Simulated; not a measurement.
# Be2, r2SCAN: a self-consistent calculation at fixed positions

Program: an electronic-structure code (development build), plane waves with its own PAW datasets. The cell matches entry 9012028 of the Crystallography Open Database, at 1.040 times its volume per atom.

## Input

Lengths are in Å, energies in eV and positions fractional. Keys for the starting density, mixing and convergence are left out.

```yaml
crystal:
  lattice:
    - [1.177832, 2.040063, 0.0]
    - [-1.177832, 2.040063, 0.0]
    - [0.0, 0.0, 3.670638]
  atoms:
    - { symbol: Be, position: [0.33333, 0.33334, 0.25] }
    - { symbol: Be, position: [0.66666, 0.66667, 0.75] }
kpoints:
  mp_grid: { grid: [9, 9, 5], shift: [0.0, 0.0, 0.5] }
magnetization:
  spin_polarized: false
scf:
  occupations: { method: fermi_dirac, width: 0.1031 }
  lower_state_search: "off"
hamiltonian:
  pseudopotentials: { kind: paw }
  xc: r2scan
basis:
  ecutwfc: 500
```

## Result

- Free energy: -186.6269 eV per cell, -93.3135 eV per atom (its zero depends on the PAW datasets)
- Energy extrapolated to zero smearing: -186.6247 eV per cell
- Valence electrons: 4
- k-points at the start of the run: 36
- Spin: not polarised

Electrons near each atom are the smooth valence density's integral over a sphere (radii in Å: Be 1.31). The spheres may overlap, only waves up to 11 Å⁻¹ are summed, and the values aren't ionic charges.

| Atom | Electrons |
|---|---|
| Be 1 | 2.15 |
| Be 2 | 2.15 |

Long-wave Fourier components of the smooth valence density, as its integral over the cell times exp(-iG·r), in electrons:

| h k l | d, Å | Re | Im |
|---|---|---|---|
| 0 1 0 | 2.040 | -0.08 | 0.00 |
| 1 0 0 | 2.040 | -0.08 | 0.00 |
| 1 1 0 | 2.040 | -0.08 | 0.00 |
| 0 0 2 | 1.835 | 0.07 | 0.00 |
| 0 1 1 | 1.783 | 0.09 | 0.00 |
| 0 1 -1 | 1.783 | -0.09 | 0.00 |
| 1 0 1 | 1.783 | 0.09 | 0.00 |
| 1 0 -1 | 1.783 | -0.09 | 0.00 |
| 1 1 1 | 1.783 | -0.09 | 0.00 |
| 1 1 -1 | 1.783 | 0.09 | 0.00 |
| 0 1 2 | 1.364 | -0.04 | 0.00 |
| 0 1 -2 | 1.364 | -0.04 | 0.00 |
| 1 0 2 | 1.364 | -0.04 | 0.00 |
| 1 0 -2 | 1.364 | -0.04 | 0.00 |

This state isn't known to be the ground state.
